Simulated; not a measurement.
# WZr, PBE: a self-consistent calculation at fixed positions

Program: an electronic-structure code (development build), plane waves with its own PAW datasets. The cell is a known structure type with other elements put in, then strained and with its atoms displaced. It was generated, and needn't be a real material.

## Input

Lengths are in Å, energies in eV and positions fractional. Keys for the starting density, mixing and convergence are left out.

```yaml
crystal:
  lattice:
    - [3.282969, 0.039207, -0.087194]
    - [0.039207, 3.375037, 0.02126]
    - [-0.087194, 0.02126, 3.150726]
  atoms:
    - { symbol: W, position: [0.486232, 0.482384, 0.517408] }
    - { symbol: Zr, position: [0.012481, 0.99173, 0.017705] }
kpoints:
  mp_grid: { grid: [6, 5, 6], shift: [0.5, 0.0, 0.5] }
magnetization:
  spin_polarized: false
scf:
  occupations: { method: fermi_dirac }
  lower_state_search: "off"
hamiltonian:
  pseudopotentials: { kind: paw }
  xc: pbe
basis:
  ecutwfc: 420
```

## Result

- Free energy: -14568.0119 eV per cell, -7284.0059 eV per atom (its zero depends on the PAW datasets)
- Energy extrapolated to zero smearing: -14567.9718 eV per cell
- Valence electrons: 26
- k-points at the start of the run: 90
- Spin: not polarised

Electrons near each atom are the smooth valence density's integral over a sphere (radii in Å: W 1.40, Zr 1.40). The spheres may overlap, only waves up to 11 Å⁻¹ are summed, and the values aren't ionic charges.

| Atom | Electrons |
|---|---|
| W 1 | 12.60 |
| Zr 2 | 10.52 |

Long-wave Fourier components of the smooth valence density, as its integral over the cell times exp(-iG·r), in electrons:

| h k l | d, Å | Re | Im |
|---|---|---|---|
| 0 1 0 | 3.374 | -1.48 | -0.57 |
| 1 0 0 | 3.279 | -1.47 | -1.23 |
| 0 0 1 | 3.147 | -1.43 | 0.14 |
| 1 1 0 | 2.380 | 9.56 | 0.94 |
| 1 0 -1 | 2.335 | 9.30 | 1.15 |
| 1 -1 0 | 2.324 | 9.22 | -0.66 |
| 0 1 1 | 2.318 | 9.24 | -0.23 |
| 0 1 -1 | 2.285 | 8.83 | 1.74 |
| 1 0 1 | 2.211 | 8.39 | -0.82 |
| 1 1 -1 | 1.926 | -0.51 | -0.82 |
| 1 -1 -1 | 1.914 | -0.64 | -0.35 |
| 1 1 1 | 1.872 | -0.63 | -0.66 |
| 1 -1 1 | 1.828 | -0.63 | -0.19 |
| 0 2 0 | 1.687 | 4.58 | 0.78 |

This state isn't known to be the ground state.
